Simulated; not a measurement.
# Ga4, PBE: a self-consistent calculation at fixed positions

Program: an electronic-structure code (development build), plane waves with its own PAW datasets. The cell matches entry 9008562 of the Crystallography Open Database, at 1.037 times its volume per atom.

## Input

Lengths are in Å, energies in eV and positions fractional. Keys for the starting density, mixing and convergence are left out.

```yaml
crystal:
  lattice:
    - [-2.282976, 0.0, 3.869222]
    - [0.0, -4.572026, 0.0]
    - [2.282976, 0.0, 3.869222]
  atoms:
    - { symbol: Ga, position: [0.1525, 0.9215, 0.1525] }
    - { symbol: Ga, position: [0.6525, 0.5785, 0.6525] }
    - { symbol: Ga, position: [0.8475, 0.0785, 0.8475] }
    - { symbol: Ga, position: [0.3475, 0.4215, 0.3475] }
kpoints:
  mp_grid: { grid: [5, 4, 5], shift: [0.0, 0.5, 0.0] }
magnetization:
  spin_polarized: false
scf:
  occupations: { method: fermi_dirac }
  lower_state_search: "off"
hamiltonian:
  pseudopotentials: { kind: paw }
  xc: pbe
basis:
  ecutwfc: 420
```

## Result

- Free energy: -15131.9993 eV per cell, -3782.9998 eV per atom (its zero depends on the PAW datasets)
- Energy extrapolated to zero smearing: -15131.9744 eV per cell
- Valence electrons: 52
- k-points at the start of the run: 18
- Spin: not polarised

Electrons near each atom are the smooth valence density's integral over a sphere (radii in Å: Ga 1.40). The spheres may overlap, only waves up to 11 Å⁻¹ are summed, and the values aren't ionic charges.

| Atom | Electrons |
|---|---|
| Ga 1 | 11.96 |
| Ga 2 | 11.96 |
| Ga 3 | 11.96 |
| Ga 4 | 11.96 |

Long-wave Fourier components of the smooth valence density, as its integral over the cell times exp(-iG·r), in electrons:

| h k l | d, Å | Re | Im |
|---|---|---|---|
| 1 0 1 | 3.869 | -13.8 | 0.00 |
| 1 1 0 | 2.981 | 18.3 | 0.00 |
| 1 -1 0 | 2.981 | 18.3 | 0.00 |
| 0 1 1 | 2.981 | 18.3 | 0.00 |
| 0 1 -1 | 2.981 | 18.3 | 0.00 |
| 1 1 1 | 2.954 | 16.0 | 0.00 |
| 1 -1 1 | 2.954 | -16.0 | 0.00 |
| 0 2 0 | 2.286 | 16.9 | 0.00 |
| 1 0 -1 | 2.283 | 30.6 | 0.00 |
| 2 1 1 | 2.016 | -23.6 | 0.00 |
| 2 -1 1 | 2.016 | -23.6 | 0.00 |
| 1 1 2 | 2.016 | -23.6 | 0.00 |
| 1 -1 2 | 2.016 | -23.6 | 0.00 |
| 1 2 0 | 1.976 | 18.6 | 0.00 |

This state isn't known to be the ground state.
